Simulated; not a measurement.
# Pb2, r2SCAN: a self-consistent calculation at fixed positions

Program: an electronic-structure code (development build), plane waves with its own PAW datasets. The cell is a known structure type with other elements put in, then strained and with its atoms displaced. It was generated, and needn't be a real material.

## Input

Lengths are in Å, energies in eV and positions fractional. Keys for the starting density, mixing and convergence are left out.

```yaml
crystal:
  lattice:
    - [3.138274, 0.004174, -0.051897]
    - [1.572746, 2.799669, -0.062573]
    - [-0.097868, -0.079753, 6.068057]
  atoms:
    - { symbol: Pb, position: [0.640291, 0.663712, 0.245691] }
    - { symbol: Pb, position: [0.300893, 0.379808, 0.777078] }
kpoints:
  mp_grid: { grid: [7, 6, 3], shift: [0.5, 0.0, 0.0] }
magnetization:
  spin_polarized: false
scf:
  occupations: { method: fermi_dirac }
  lower_state_search: "off"
hamiltonian:
  pseudopotentials: { kind: paw }
  xc: r2scan
basis:
  ecutwfc: 500
```

## Result

- Free energy: -23841.2730 eV per cell, -11920.6365 eV per atom (its zero depends on the PAW datasets)
- Energy extrapolated to zero smearing: -23841.2572 eV per cell
- Valence electrons: 28
- k-points at the start of the run: 64
- Spin: not polarised

Electrons near each atom are the smooth valence density's integral over a sphere (radii in Å: Pb 1.40). The spheres may overlap, only waves up to 11 Å⁻¹ are summed, and the values aren't ionic charges.

| Atom | Electrons |
|---|---|
| Pb 1 | 12.09 |
| Pb 2 | 12.09 |

Long-wave Fourier components of the smooth valence density, as its integral over the cell times exp(-iG·r), in electrons:

| h k l | d, Å | Re | Im |
|---|---|---|---|
| 0 0 1 | 6.064 | 2.29 | -0.16 |
| 0 0 2 | 3.032 | -14.7 | 2.11 |
| 0 1 0 | 2.797 | -8.62 | 1.19 |
| 1 1 0 | 2.738 | -5.10 | -0.24 |
| 1 0 0 | 2.734 | -6.40 | -1.20 |
| 0 1 -1 | 2.565 | -10.4 | 0.68 |
| 1 1 -1 | 2.535 | 10.8 | 1.29 |
| 0 1 1 | 2.515 | 8.45 | -1.79 |
| 1 0 -1 | 2.507 | -10.7 | -2.81 |
| 1 0 1 | 2.478 | 9.73 | 1.11 |
| 1 1 1 | 2.458 | -11.3 | 0.27 |
| 0 1 -2 | 2.083 | 4.22 | 0.03 |
| 1 1 -2 | 2.075 | 4.91 | 0.95 |
| 1 0 -2 | 2.046 | 2.54 | 0.86 |

This state isn't known to be the ground state.
